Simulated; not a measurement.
# Na, PBE: a self-consistent calculation at fixed positions

Program: an electronic-structure code (development build), plane waves with its own PAW datasets. The cell is a known structure type with other elements put in, then strained and with its atoms displaced. It was generated, and needn't be a real material.

## Input

Lengths are in Å, energies in eV and positions fractional. Keys for the starting density, mixing and convergence are left out.

```yaml
crystal:
  lattice:
    - [-1.827335, 1.83982, 1.836118]
    - [1.844408, -1.838514, 1.851884]
    - [1.834471, 1.84565, -1.834812]
  atoms:
    - { symbol: Na, position: [0.078656, 0.073027, 0.042084] }
kpoints:
  mp_grid: { grid: [7, 7, 7], shift: [0.0, 0.5, 0.5] }
magnetization:
  spin_polarized: false
scf:
  occupations: { method: fermi_dirac }
  lower_state_search: "off"
hamiltonian:
  pseudopotentials: { kind: paw }
  xc: pbe
basis:
  ecutwfc: 420
```

## Result

- Free energy: -1486.2530 eV per cell, -1486.2530 eV per atom (its zero depends on the PAW datasets)
- Energy extrapolated to zero smearing: -1486.2468 eV per cell
- Valence electrons: 9
- k-points at the start of the run: 172
- Spin: not polarised

Electrons near each atom are the smooth valence density's integral over a sphere (radii in Å: Na 1.40). The spheres may overlap, only waves up to 11 Å⁻¹ are summed, and the values aren't ionic charges.

| Atom | Electrons |
|---|---|
| Na 1 | 8.34 |

Long-wave Fourier components of the smooth valence density, as its integral over the cell times exp(-iG·r), in electrons:

| h k l | d, Å | Re | Im |
|---|---|---|---|
| 0 1 0 | 2.617 | 5.59 | -2.76 |
| 0 0 1 | 2.609 | 6.02 | -1.63 |
| 1 0 0 | 2.608 | 5.48 | -2.96 |
| 0 1 -1 | 2.606 | 6.11 | -1.20 |
| 1 -1 0 | 2.599 | 6.22 | -0.22 |
| 1 0 -1 | 2.592 | 6.05 | -1.42 |
| 1 1 -1 | 1.844 | 3.85 | -3.17 |
| 1 -1 1 | 1.843 | 4.77 | -1.47 |
| 1 -1 -1 | 1.839 | 4.85 | 1.13 |
| 1 1 0 | 1.511 | 2.33 | -3.28 |
| 0 1 1 | 1.510 | 3.01 | -2.66 |
| 1 0 1 | 1.509 | 2.92 | -2.76 |
| 0 2 -1 | 1.508 | 3.19 | -2.44 |
| 1 -2 0 | 1.506 | 3.65 | 1.65 |

This state isn't known to be the ground state.
